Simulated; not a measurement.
# YbBiAu, a composed functional: a self-consistent calculation at fixed positions

Program: an electronic-structure code (development build), plane waves with its own PAW datasets. The cell matches entry 1510603 of the Crystallography Open Database, at 0.985 times its volume per atom.

## Input

Lengths are in Å, energies in eV and positions fractional. Keys for the starting density, mixing and convergence are left out.

```yaml
crystal:
  lattice:
    - [0.0, 3.405948, 3.405948]
    - [3.405948, 0.0, 3.405948]
    - [3.405948, 3.405948, 0.0]
  atoms:
    - { symbol: Yb, position: [0.25, 0.25, 0.25] }
    - { symbol: Bi, position: [0.5, 0.5, 0.5] }
    - { symbol: Au, position: [0.0, 0.0, 0.0] }
kpoints:
  mp_grid: { grid: [3, 3, 3], shift: [0, 0, 0] }
magnetization:
  spin_polarized: false
scf:
  occupations: { method: cold, width: 0.0152 }
hamiltonian:
  pseudopotentials: { kind: paw }
  xc: { preset: r2scan0, exx: 0.196 }
basis:
  ecutwfc: 500
```

## Result

The hybrid ran on the mesh above. Its free energy and density were then corrected to a 5×5×5 mesh, by adding the change that an r2SCAN run showed between the two meshes.

- Free energy: -39372.3372 eV per cell, -13124.1124 eV per atom (its zero depends on the PAW datasets)
- Valence electrons: 58
- Spin: not polarised

Electrons near each atom are the smooth valence density's integral over a sphere (radii in Å: Yb 1.40, Bi 1.40, Au 1.40). The spheres may overlap, only waves up to 11 Å⁻¹ are summed, and the values aren't ionic charges.

| Atom | Electrons |
|---|---|
| Yb 1 | 22.26 |
| Bi 2 | 13.00 |
| Au 3 | 17.84 |

Long-wave Fourier components of the smooth valence density, as the integral over the cell of the density times exp(-iG·r), in electrons:

| h k l | d, Å | Re | Im |
|---|---|---|---|
| 0 0 1 | 3.933 | 4.16 | -18.8 |
| 0 1 0 | 3.933 | 4.12 | -18.8 |
| 1 0 0 | 3.933 | 4.12 | -18.8 |
| 1 1 1 | 3.933 | 4.12 | 18.8 |
| 0 1 1 | 3.406 | 4.30 | 0.00 |
| 1 0 1 | 3.406 | 4.30 | 0.00 |
| 1 1 0 | 3.406 | 4.30 | 0.00 |
| 1 2 1 | 2.408 | 29.5 | 0.00 |
| 2 1 1 | 2.408 | 29.5 | 0.00 |
| 0 1 -1 | 2.408 | 29.5 | 0.01 |
| 1 0 -1 | 2.408 | 29.5 | 0.01 |
| 1 1 2 | 2.408 | 29.5 | -0.01 |
| 1 -1 0 | 2.408 | 29.5 | 0.00 |
| 0 1 2 | 2.054 | 2.89 | 12.3 |

This state isn't known to be the ground state.
